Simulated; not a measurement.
# TbNSn5Mn6, PBEsol: a self-consistent calculation at fixed positions

Program: an electronic-structure code (development build), plane waves with its own PAW datasets. The cell is a crystal's, with a point defect. It was generated, and needn't be a real material.

## Input

Lengths are in Å, energies in eV and positions fractional. Keys for the starting density, mixing and convergence are left out.

```yaml
crystal:
  lattice:
    - [2.68506, 4.640405, -0.025902]
    - [-2.743597, 4.674201, 0.026498]
    - [-0.085498, 0.000561, 8.763974]
  atoms:
    - { symbol: Tb, position: [0.066462, 0.958063, 0.989246] }
    - { symbol: "N", position: [0.276654, 0.361218, 0.494162] }
    - { symbol: Sn, position: [0.706577, 0.651244, 0.51416] }
    - { symbol: Sn, position: [0.359896, 0.325664, 0.996224] }
    - { symbol: Sn, position: [0.671245, 0.679713, 0.002573] }
    - { symbol: Sn, position: [0.991615, 0.024892, 0.665585] }
    - { symbol: Sn, position: [0.044309, 0.935394, 0.350565] }
    - { symbol: Mn, position: [0.468134, 0.50192, 0.774313] }
    - { symbol: Mn, position: [0.531987, 0.946783, 0.751883] }
    - { symbol: Mn, position: [0.033524, 0.479979, 0.762129] }
    - { symbol: Mn, position: [0.976561, 0.483171, 0.240742] }
    - { symbol: Mn, position: [0.525467, 0.008737, 0.236234] }
    - { symbol: Mn, position: [0.476121, 0.496676, 0.232408] }
kpoints:
  mp_grid: { grid: [4, 4, 2], shift: [0.0, 0.5, 0.0] }
magnetization:
  spin_polarized: false
scf:
  occupations: { method: cold, width: 0.0186 }
  lower_state_search: "off"
hamiltonian:
  pseudopotentials: { kind: paw }
  xc: pbesol
basis:
  ecutwfc: 420
```

## Result

- Free energy: -63164.2469 eV per cell, -4858.7882 eV per atom (its zero depends on the PAW datasets)
- Energy extrapolated to zero smearing: -63164.2466 eV per cell
- Valence electrons: 184
- k-points at the start of the run: 16
- Spin: not polarised

Electrons near each atom are the smooth valence density's integral over a sphere (radii in Å: Tb 1.40, N 1.02, Sn 1.40, Mn 1.40). The spheres may overlap, only waves up to 11 Å⁻¹ are summed, and the values aren't ionic charges.

| Atom | Electrons |
|---|---|
| Tb 1 | 17.06 |
| N 2 | 4.27 |
| Sn 3 | 12.30 |
| Sn 4 | 12.78 |
| Sn 5 | 12.70 |
| Sn 6 | 12.40 |
| Sn 7 | 12.35 |
| Mn 8 | 14.71 |
| Mn 9 | 14.64 |
| Mn 10 | 14.67 |
| Mn 11 | 14.51 |
| Mn 12 | 14.52 |
| Mn 13 | 14.59 |

Long-wave Fourier components of the smooth valence density, as its integral over the cell times exp(-iG·r), in electrons:

| h k l | d, Å | Re | Im |
|---|---|---|---|
| 0 0 1 | 8.763 | 18.8 | 2.96 |
| 0 1 0 | 4.715 | -9.38 | 12.8 |
| 1 0 0 | 4.664 | -5.76 | -1.83 |
| 1 1 0 | 4.657 | -8.78 | -2.54 |
| 0 0 2 | 4.381 | -31.8 | 1.04 |
| 0 1 1 | 4.182 | -2.13 | -1.93 |
| 1 0 -1 | 4.146 | -10.1 | -11.1 |
| 0 1 -1 | 4.123 | -0.19 | -4.09 |
| 1 1 -1 | 4.112 | -0.32 | 3.80 |
| 1 1 1 | 4.112 | 4.71 | 4.60 |
| 1 0 1 | 4.089 | -7.19 | -7.99 |
| 0 1 2 | 3.237 | 8.74 | 6.11 |
| 1 0 -2 | 3.220 | 5.76 | -1.74 |
| 1 1 -2 | 3.191 | 14.6 | -12.6 |

This state isn't known to be the ground state.
